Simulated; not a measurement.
# Br2Mo6S6Si, a composed functional: a self-consistent calculation at fixed positions

Program: an electronic-structure code (development build), plane waves with its own PAW datasets. The cell is a crystal's, with a point defect. It was generated, and needn't be a real material.

## Input

Lengths are in Å, energies in eV and positions fractional. Keys for the starting density, mixing and convergence are left out.

```yaml
crystal:
  lattice:
    - [6.58271, -0.050464, 0.070774]
    - [-0.55877, 6.848197, 0.009891]
    - [-0.43393, -0.553714, 6.748409]
  atoms:
    - { symbol: Br, position: [0.19446, 0.165316, 0.191892] }
    - { symbol: Br, position: [0.82581, 0.782258, 0.812525] }
    - { symbol: Mo, position: [0.266772, 0.41278, 0.526976] }
    - { symbol: Mo, position: [0.523999, 0.225784, 0.393969] }
    - { symbol: Mo, position: [0.399235, 0.575638, 0.205495] }
    - { symbol: Mo, position: [0.803617, 0.601988, 0.437957] }
    - { symbol: Mo, position: [0.460949, 0.808834, 0.57891] }
    - { symbol: Mo, position: [0.546995, 0.451471, 0.809896] }
    - { symbol: S, position: [0.363529, 0.15356, 0.738955] }
    - { symbol: S, position: [0.711054, 0.376886, 0.119066] }
    - { symbol: S, position: [0.127644, 0.702199, 0.401826] }
    - { symbol: S, position: [0.627097, 0.855386, 0.275413] }
    - { symbol: S, position: [0.306006, 0.633352, 0.895284] }
    - { symbol: S, position: [0.843905, 0.271015, 0.586572] }
    - { symbol: Si, position: [0.999734, 0.11974, 0.891396] }
kpoints:
  mp_grid: { grid: [3, 3, 3], shift: [0.0, 0.0, 0.5] }
magnetization:
  spin_polarized: false
scf:
  occupations: { method: fermi_dirac }
  lower_state_search: "off"
hamiltonian:
  pseudopotentials: { kind: paw }
  xc: { exchange: r2scan, correlation: pbe }
total_charge: 2
basis:
  ecutwfc: 500
```

## Result

- Free energy: -41485.1360 eV per cell, -2765.6757 eV per atom (its zero depends on the PAW datasets)
- Energy extrapolated to zero smearing: -41485.0201 eV per cell
- Valence electrons: 136
- k-points at the start of the run: 14
- Spin: not polarised

Electrons near each atom are the smooth valence density's integral over a sphere (radii in Å: Br 1.40, Mo 1.40, S 1.32, Si 1.40). The spheres may overlap, only waves up to 11 Å⁻¹ are summed, and the values aren't ionic charges.

| Atom | Electrons |
|---|---|
| Br 1 | 6.27 |
| Br 2 | 6.12 |
| Mo 3 | 12.82 |
| Mo 4 | 12.72 |
| Mo 5 | 12.79 |
| Mo 6 | 12.56 |
| Mo 7 | 12.43 |
| Mo 8 | 12.87 |
| S 9 | 5.50 |
| S 10 | 5.39 |
| S 11 | 5.66 |
| S 12 | 5.49 |
| S 13 | 5.69 |
| S 14 | 5.35 |
| Si 15 | 2.88 |

Long-wave Fourier components of the smooth valence density, as its integral over the cell times exp(-iG·r), in electrons:

| h k l | d, Å | Re | Im |
|---|---|---|---|
| 0 1 0 | 6.822 | -33.4 | 0.72 |
| 0 0 1 | 6.754 | -31.1 | -3.59 |
| 1 0 0 | 6.545 | -38.3 | -5.12 |
| 0 1 -1 | 5.003 | 5.05 | -3.73 |
| 1 -1 0 | 4.960 | 15.3 | -0.08 |
| 1 0 -1 | 4.847 | 8.12 | 0.47 |
| 0 1 1 | 4.619 | 4.83 | 1.17 |
| 1 0 1 | 4.566 | 5.24 | 0.87 |
| 1 1 0 | 4.517 | 5.79 | 3.71 |
| 1 -1 1 | 4.022 | 9.21 | 5.56 |
| 1 -1 -1 | 3.974 | 9.21 | -2.07 |
| 1 1 -1 | 3.929 | 15.4 | -6.44 |
| 1 1 1 | 3.602 | 21.5 | -1.90 |
| 0 2 0 | 3.411 | -8.68 | -3.29 |

This state isn't known to be the ground state.
